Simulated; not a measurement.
# Cd2P2S6, PBE: a self-consistent calculation at fixed positions

Program: an electronic-structure code (development build), plane waves with its own PAW datasets. The cell is strained, with displaced atoms. It was generated, and needn't be a real material.

## Input

Lengths are in Å, energies in eV and positions fractional. Keys for the starting density, mixing and convergence are left out.

```yaml
crystal:
  lattice:
    - [3.046173, 5.354876, 0.01728]
    - [-3.054951, 5.359944, -0.105867]
    - [-2.923483, 1.734948, 6.429818]
  atoms:
    - { symbol: Cd, position: [0.346334, 0.331893, 0.001045] }
    - { symbol: Cd, position: [0.687551, 0.62767, 0.033653] }
    - { symbol: P, position: [0.054268, 0.889735, 0.160794] }
    - { symbol: P, position: [0.930881, 0.081718, 0.809984] }
    - { symbol: S, position: [0.797426, 0.14756, 0.254029] }
    - { symbol: S, position: [0.142096, 0.457897, 0.262264] }
    - { symbol: S, position: [0.38238, 0.867548, 0.277174] }
    - { symbol: S, position: [0.241128, 0.878388, 0.740918] }
    - { symbol: S, position: [0.891288, 0.50642, 0.737733] }
    - { symbol: S, position: [0.589196, 0.17561, 0.709233] }
kpoints:
  mp_grid: { grid: [4, 4, 3], shift: [0.0, 0.0, 0.5] }
magnetization:
  spin_polarized: false
scf:
  occupations: { method: fermi_dirac }
  lower_state_search: "off"
hamiltonian:
  pseudopotentials: { kind: paw }
  xc: pbe
basis:
  ecutwfc: 420
```

## Result

- Free energy: -23434.5895 eV per cell, -2343.4590 eV per atom (its zero depends on the PAW datasets)
- Energy extrapolated to zero smearing: -23434.5895 eV per cell
- Valence electrons: 86
- k-points at the start of the run: 26
- Spin: not polarised

Electrons near each atom are the smooth valence density's integral over a sphere (radii in Å: Cd 1.40, P 1.39, S 1.32). The spheres may overlap, only waves up to 11 Å⁻¹ are summed, and the values aren't ionic charges.

| Atom | Electrons |
|---|---|
| Cd 1 | 18.71 |
| Cd 2 | 18.69 |
| P 3 | 5.29 |
| P 4 | 5.59 |
| S 5 | 5.61 |
| S 6 | 5.32 |
| S 7 | 5.33 |
| S 8 | 5.61 |
| S 9 | 5.21 |
| S 10 | 5.48 |

Long-wave Fourier components of the smooth valence density, as its integral over the cell times exp(-iG·r), in electrons:

| h k l | d, Å | Re | Im |
|---|---|---|---|
| 0 0 1 | 6.502 | 35.9 | -3.61 |
| 1 1 0 | 5.187 | -7.03 | -1.09 |
| 1 0 0 | 5.146 | -9.16 | 0.54 |
| 0 1 1 | 5.062 | -13.2 | 0.46 |
| 0 1 0 | 4.744 | -12.6 | -4.14 |
| 1 1 1 | 4.663 | -11.7 | 1.65 |
| 1 0 -1 | 4.604 | -10.4 | 0.52 |
| 1 0 1 | 3.636 | -12.3 | 2.00 |
| 1 1 -1 | 3.636 | -9.18 | -1.02 |
| 0 1 2 | 3.515 | -15.6 | 2.34 |
| 0 0 2 | 3.251 | 7.73 | -7.07 |
| 0 1 -1 | 3.208 | -18.7 | -3.87 |
| 1 1 2 | 3.129 | -16.4 | 3.72 |
| 1 0 -2 | 3.102 | -20.8 | -1.35 |

This state isn't known to be the ground state.
